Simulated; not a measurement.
# Ge4Te4Sc2Fe4, a composed functional: a self-consistent calculation at fixed positions

Program: an electronic-structure code (development build), plane waves with its own PAW datasets. The cell is a stack of two films. It was generated, and needn't be a real material.

## Input

Lengths are in Å, energies in eV and positions fractional. Keys for the starting density, mixing and convergence are left out.

```yaml
crystal:
  lattice:
    - [4.636628, -0.009209, 0.014259]
    - [2.310339, 4.003616, -0.001872]
    - [0.052672, -0.038397, 17.095372]
  atoms:
    - { symbol: Ge, position: [0.12376, 0.991704, 0.128955] }
    - { symbol: Ge, position: [0.439905, 0.350834, 0.306694] }
    - { symbol: Ge, position: [0.770517, 0.681894, 0.472397] }
    - { symbol: Ge, position: [0.112262, 0.014478, 0.645706] }
    - { symbol: Te, position: [0.450254, 0.331479, 0.040193] }
    - { symbol: Te, position: [0.781467, 0.675322, 0.216338] }
    - { symbol: Te, position: [0.127927, 0.991169, 0.391094] }
    - { symbol: Te, position: [0.427451, 0.331677, 0.562297] }
    - { symbol: Sc, position: [0.229312, 0.641452, 0.858456] }
    - { symbol: Sc, position: [0.519578, 0.991324, 0.930894] }
    - { symbol: Fe, position: [0.718946, 0.150985, 0.754431] }
    - { symbol: Fe, position: [0.891912, 0.302433, 0.887872] }
    - { symbol: Fe, position: [0.713649, 0.663364, 0.755291] }
    - { symbol: Fe, position: [0.217443, 0.164273, 0.753642] }
kpoints:
  mp_grid: { grid: [5, 5, 1], shift: [0.0, 0.0, 0.5] }
magnetization:
  spin_polarized: false
scf:
  occupations: { method: fermi_dirac }
  lower_state_search: "off"
hamiltonian:
  pseudopotentials: { kind: paw }
  xc:
    exchange: { pbe: { weight: 1.0, kappa: 0.465, mu: 0.2706 } }
    correlation: lda
basis:
  ecutwfc: 420
```

## Result

- Free energy: -68037.6907 eV per cell, -4859.8350 eV per atom (its zero depends on the PAW datasets)
- Energy extrapolated to zero smearing: -68037.4555 eV per cell
- Valence electrons: 206
- k-points at the start of the run: 13
- Spin: not polarised

Electrons near each atom are the smooth valence density's integral over a sphere (radii in Å: Ge 1.40, Te 1.40, Sc 1.40, Fe 1.40). The spheres may overlap, only waves up to 11 Å⁻¹ are summed, and the values aren't ionic charges.

| Atom | Electrons |
|---|---|
| Ge 1 | 12.51 |
| Ge 2 | 12.52 |
| Ge 3 | 12.54 |
| Ge 4 | 13.02 |
| Te 5 | 14.30 |
| Te 6 | 14.11 |
| Te 7 | 14.11 |
| Te 8 | 14.07 |
| Sc 9 | 9.70 |
| Sc 10 | 9.93 |
| Fe 11 | 16.01 |
| Fe 12 | 15.72 |
| Fe 13 | 15.88 |
| Fe 14 | 16.29 |

Long-wave Fourier components of the smooth valence density, as its integral over the cell times exp(-iG·r), in electrons:

| h k l | d, Å | Re | Im |
|---|---|---|---|
| 0 0 1 | 17.095 | 4.45 | 33.0 |
| 0 0 2 | 8.547 | -27.6 | 13.2 |
| 0 0 3 | 5.698 | -11.9 | -19.2 |
| 0 0 4 | 4.274 | 11.1 | -1.23 |
| 1 0 0 | 4.021 | -2.94 | 0.55 |
| 0 1 0 | 4.008 | 12.2 | -25.3 |
| 1 1 0 | 4.007 | 0.54 | -10.5 |
| 1 0 1 | 3.920 | -10.4 | 5.75 |
| 1 0 -1 | 3.907 | 4.42 | -0.65 |
| 0 1 -1 | 3.906 | -21.9 | -19.1 |
| 1 1 1 | 3.904 | 15.2 | -2.24 |
| 0 1 1 | 3.898 | 18.4 | -1.06 |
| 1 1 -1 | 3.898 | -10.1 | 1.10 |
| 1 0 2 | 3.649 | -21.2 | -9.62 |

This state isn't known to be the ground state.
